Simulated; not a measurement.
# YTiO3, LDA with spin-orbit coupling: a self-consistent calculation at fixed positions

Program: an electronic-structure code (development build), plane waves with its own PAW datasets. The cell is a known structure type with other elements put in, then strained and with its atoms displaced. It was generated, and needn't be a real material.

## Input

Lengths are in Å, energies in eV and positions fractional. Keys for the starting density, mixing and convergence are left out.

```yaml
crystal:
  lattice:
    - [3.757205, -0.002681, 0.000459]
    - [-0.002681, 3.759109, 0.002071]
    - [0.000463, 0.002088, 3.790638]
  atoms:
    - { symbol: "Y", position: [0.936839, 0.994151, 0.006083] }
    - { symbol: Ti, position: [0.492829, 0.518662, 0.518012], spin: 1, spin_axis: [0.00012, 0.00055, 1.0] }
    - { symbol: O, position: [0.467089, 0.544939, 0.028099] }
    - { symbol: O, position: [0.492078, 0.987477, 0.462374] }
    - { symbol: O, position: [0.940716, 0.468673, 0.460411] }
kpoints:
  mp_grid: { grid: [5, 5, 5], shift: [0.0, 0.0, 0.0] }
magnetization:
  noncollinear: true
  spin_orbit: true
scf:
  occupations: { method: fermi_dirac }
hamiltonian:
  pseudopotentials: { kind: paw_fr }
  xc: lda
basis:
  ecutwfc: 420
```

## Result

- Free energy: -7869.5187 eV per cell, -1573.9037 eV per atom (its zero depends on the PAW datasets)
- Energy extrapolated to zero smearing: -7869.4857 eV per cell
- Valence electrons: 41
- k-points at the start of the run: 125
- Spin: spinor wavefunctions, with every site's spin moment under 0.01 μB

Electrons near each atom are the smooth valence density's integral over a sphere (radii in Å: Y 1.40, Ti 1.40, O 0.95). The spheres may overlap, only waves up to 11 Å⁻¹ are summed, and the values aren't ionic charges.

| Atom | Electrons |
|---|---|
| Y 1 | 8.85 |
| Ti 2 | 13.28 |
| O 3 | 5.78 |
| O 4 | 5.81 |
| O 5 | 5.82 |

Long-wave Fourier components of the smooth valence density, as its integral over the cell times exp(-iG·r), in electrons:

| h k l | d, Å | Re | Im |
|---|---|---|---|
| 0 0 1 | 3.791 | -6.73 | -2.62 |
| 0 1 0 | 3.759 | -6.67 | 2.06 |
| 1 0 0 | 3.757 | -7.78 | 2.72 |
| 0 1 1 | 2.671 | 7.09 | 0.81 |
| 1 0 1 | 2.669 | 7.33 | -0.25 |
| 1 0 -1 | 2.668 | 6.80 | 0.15 |
| 0 1 -1 | 2.668 | 7.06 | 1.21 |
| 1 -1 0 | 2.659 | 6.21 | 4.02 |
| 1 1 0 | 2.655 | 7.21 | -1.66 |
| 1 -1 -1 | 2.178 | 7.21 | 0.78 |
| 1 -1 1 | 2.176 | 7.42 | 3.93 |
| 1 1 1 | 2.176 | 6.55 | 5.13 |
| 1 1 -1 | 2.174 | 7.53 | 2.36 |
| 0 0 2 | 1.895 | 14.5 | 0.46 |

This state isn't known to be the ground state.
